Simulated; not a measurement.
# TeGe, a composed functional: a self-consistent calculation at fixed positions

Program: an electronic-structure code (development build), plane waves with its own PAW datasets. The cell is strained, with displaced atoms. It was generated, and needn't be a real material.

## Input

Lengths are in Å, energies in eV and positions fractional. Keys for the starting density, mixing and convergence are left out.

```yaml
crystal:
  lattice:
    - [0.04106, 2.917501, 2.949007]
    - [2.913233, 0.058127, 2.93194]
    - [2.963436, 2.950637, 0.007924]
  atoms:
    - { symbol: Te, position: [0.532244, 0.516603, 0.46472] }
    - { symbol: Ge, position: [0.996362, 0.036712, 0.007538] }
kpoints:
  mp_grid: { grid: [3, 3, 3], shift: [0, 0, 0] }
magnetization:
  spin_polarized: false
scf:
  occupations: { method: fermi_dirac, width: 0.0106 }
hamiltonian:
  pseudopotentials: { kind: paw }
  xc:
    exchange: pbe
    correlation: pbe
    exx: { coeff: 0.483, omega: 0.236 }
basis:
  ecutwfc: 420
```

## Result

The hybrid ran on the mesh above. Its free energy and density were then corrected to a 5×5×5 mesh, by adding the change that a PBE run showed between the two meshes.

- Free energy: -11285.1434 eV per cell, -5642.5717 eV per atom (its zero depends on the PAW datasets)
- Valence electrons: 30
- k-points at the start of the run: 14
- Spin: not polarised

Electrons near each atom are the smooth valence density's integral over a sphere (radii in Å: Te 1.40, Ge 1.40). The spheres may overlap, only waves up to 11 Å⁻¹ are summed, and the values aren't ionic charges.

| Atom | Electrons |
|---|---|
| Te 1 | 14.15 |
| Ge 2 | 12.62 |

Long-wave Fourier components of the smooth valence density, as the integral over the cell of the density times exp(-iG·r), in electrons:

| h k l | d, Å | Re | Im |
|---|---|---|---|
| 1 1 1 | 3.413 | -0.45 | -1.69 |
| 0 0 1 | 3.400 | 0.10 | -2.75 |
| 1 0 0 | 3.349 | 0.10 | 2.28 |
| 0 1 0 | 3.323 | -0.29 | -1.24 |
| 1 1 0 | 2.936 | 18.0 | -4.74 |
| 0 1 1 | 2.917 | 18.1 | -1.48 |
| 1 0 1 | 2.904 | 18.5 | -0.05 |
| 1 1 2 | 2.091 | 13.5 | -1.36 |
| 2 1 1 | 2.074 | 13.3 | -3.51 |
| 1 0 -1 | 2.073 | 13.2 | -2.07 |
| 1 2 1 | 2.066 | 12.7 | -4.65 |
| 0 1 -1 | 2.056 | 13.2 | -3.36 |
| 1 -1 0 | 2.026 | 13.2 | 1.23 |
| 2 2 1 | 1.776 | 1.28 | -1.10 |

This state isn't known to be the ground state.
